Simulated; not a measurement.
# TeAg2V3Se6, a composed functional: a self-consistent calculation at fixed positions

Program: an electronic-structure code (development build), plane waves with its own PAW datasets. The cell is a known structure type with other elements put in, at an estimated volume. It was generated, and needn't be a real material.

## Input

Lengths are in Å, energies in eV and positions fractional. Keys for the starting density, mixing and convergence are left out.

```yaml
crystal:
  lattice:
    - [2.921946, 5.060957, 0.0]
    - [-2.921946, 5.060957, 0.0]
    - [0.0, 0.0, 8.473098]
  atoms:
    - { symbol: Te, position: [0.0, 0.0, 0.0] }
    - { symbol: Ag, position: [0.3333, 0.3334, 0.0] }
    - { symbol: Ag, position: [0.6667, 0.6666, 0.0] }
    - { symbol: V, position: [0.3409, 0.6591, 0.5] }
    - { symbol: V, position: [0.6591, 0.0, 0.5] }
    - { symbol: V, position: [0.0, 0.3409, 0.5] }
    - { symbol: Se, position: [0.6667, 0.6666, 0.3153] }
    - { symbol: Se, position: [0.6666, 0.6667, 0.6847] }
    - { symbol: Se, position: [0.3333, 0.3334, 0.3153] }
    - { symbol: Se, position: [0.3333, 0.3333, 0.6847] }
    - { symbol: Se, position: [0.0, 0.0, 0.3254] }
    - { symbol: Se, position: [0.0, 0.0, 0.6746] }
kpoints:
  mp_grid: { grid: [4, 4, 2], shift: [0.0, 0.0, 0.0] }
magnetization:
  spin_polarized: false
scf:
  occupations: { method: fermi_dirac }
  lower_state_search: "off"
hamiltonian:
  pseudopotentials: { kind: paw }
  xc: { exchange: { rpw86: 0.18, pbe: 0.82 }, correlation: pbe }
basis:
  ecutwfc: 420
```

## Result

- Free energy: -63792.9157 eV per cell, -5316.0763 eV per atom (its zero depends on the PAW datasets)
- Energy extrapolated to zero smearing: -63792.8290 eV per cell
- Valence electrons: 189
- k-points at the start of the run: 14
- Spin: not polarised

Electrons near each atom are the smooth valence density's integral over a sphere (radii in Å: Te 1.40, Ag 1.40, V 1.40, Se 1.40). The spheres may overlap, only waves up to 11 Å⁻¹ are summed, and the values aren't ionic charges.

| Atom | Electrons |
|---|---|
| Te 1 | 14.02 |
| Ag 2 | 17.95 |
| Ag 3 | 17.95 |
| V 4 | 12.43 |
| V 5 | 12.42 |
| V 6 | 12.43 |
| Se 7 | 15.14 |
| Se 8 | 15.14 |
| Se 9 | 15.14 |
| Se 10 | 15.14 |
| Se 11 | 15.16 |
| Se 12 | 15.16 |

Long-wave Fourier components of the smooth valence density, as its integral over the cell times exp(-iG·r), in electrons:

| h k l | d, Å | Re | Im |
|---|---|---|---|
| 0 0 1 | 8.473 | -23.7 | 0.00 |
| 0 1 0 | 5.061 | -4.28 | 0.00 |
| 1 0 0 | 5.061 | -4.25 | 0.00 |
| 1 1 0 | 5.061 | -4.25 | 0.00 |
| 0 1 1 | 4.345 | -4.04 | 0.01 |
| 0 1 -1 | 4.345 | -4.04 | -0.01 |
| 1 0 1 | 4.345 | -4.02 | 0.00 |
| 1 0 -1 | 4.345 | -4.03 | 0.01 |
| 1 1 1 | 4.345 | -4.02 | 0.00 |
| 1 1 -1 | 4.345 | -4.03 | 0.01 |
| 0 0 2 | 4.237 | 22.5 | 0.00 |
| 0 1 2 | 3.249 | -1.77 | -0.01 |
| 0 1 -2 | 3.249 | -1.77 | 0.01 |
| 1 0 2 | 3.249 | -1.76 | 0.01 |

This state isn't known to be the ground state.
